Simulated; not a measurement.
# O4Cu2Ag2, LDA: a self-consistent calculation at fixed positions

Program: an electronic-structure code (development build), plane waves with its own PAW datasets. The cell is strained, with displaced atoms. It was generated, and needn't be a real material.

## Input

Lengths are in Å, energies in eV and positions fractional. Keys for the starting density, mixing and convergence are left out.

```yaml
crystal:
  lattice:
    - [5.874451, -0.054646, -0.172331]
    - [-0.026143, 2.662336, -0.038668]
    - [-2.061106, -0.061998, 5.714856]
  atoms:
    - { symbol: O, position: [0.313568, 0.550311, 0.331726] }
    - { symbol: O, position: [0.711403, 0.991823, 0.137763] }
    - { symbol: O, position: [0.69358, 0.563562, 0.656042] }
    - { symbol: O, position: [0.299607, 0.992266, 0.831965] }
    - { symbol: Cu, position: [0.507816, 0.038978, 0.497334], spin: 1, spin_axis: [0.91294, 0.32467, 0.24725] }
    - { symbol: Cu, position: [0.497057, 0.525471, 0.975485], spin: 1, spin_axis: [0.24852, -0.03797, -0.96788] }
    - { symbol: Ag, position: [0.03056, 0.0221, 0.006412] }
    - { symbol: Ag, position: [0.016435, 0.421959, 0.520007] }
kpoints:
  mp_grid: { grid: [4, 7, 3], shift: [0.0, 0.5, 0.5] }
magnetization:
  noncollinear: true
  spin_orbit: false
scf:
  occupations: { method: fermi_dirac }
hamiltonian:
  pseudopotentials: { kind: paw }
  xc: lda
basis:
  ecutwfc: 420
```

## Result

- Free energy: -30240.6502 eV per cell, -3780.0813 eV per atom (its zero depends on the PAW datasets)
- Energy extrapolated to zero smearing: -30240.6168 eV per cell
- Valence electrons: 100
- k-points at the start of the run: 43
- Spin: spinor wavefunctions, with every site's spin moment under 0.01 μB

Electrons near each atom are the smooth valence density's integral over a sphere (radii in Å: O 0.95, Cu 1.40, Ag 1.40). The spheres may overlap, only waves up to 11 Å⁻¹ are summed, and the values aren't ionic charges.

| Atom | Electrons |
|---|---|
| O 1 | 5.64 |
| O 2 | 5.58 |
| O 3 | 5.67 |
| O 4 | 5.71 |
| Cu 5 | 20.45 |
| Cu 6 | 20.26 |
| Ag 7 | 18.06 |
| Ag 8 | 18.00 |

Long-wave Fourier components of the smooth valence density, as the integral over the cell of the density times exp(-iG·r), in electrons:

| h k l | d, Å | Re | Im |
|---|---|---|---|
| 0 0 1 | 5.650 | 0.42 | 4.15 |
| 1 0 0 | 5.466 | -8.75 | -4.11 |
| 1 0 -1 | 4.937 | 0.44 | -0.95 |
| 1 0 1 | 3.360 | 0.47 | -2.83 |
| 1 0 -2 | 2.998 | -15.8 | 7.89 |
| 2 0 -1 | 2.915 | -2.86 | -2.98 |
| 0 0 2 | 2.825 | 44.4 | -0.08 |
| 2 0 0 | 2.733 | 36.9 | -6.90 |
| 0 1 0 | 2.661 | 1.48 | -4.85 |
| 2 0 -2 | 2.469 | 59.1 | -10.3 |
| 0 1 -1 | 2.435 | 2.36 | 10.6 |
| 1 -1 0 | 2.420 | 2.65 | 6.24 |
| 0 1 1 | 2.381 | 2.05 | 4.31 |
| 1 1 0 | 2.366 | 0.84 | -6.23 |

This state isn't known to be the ground state.
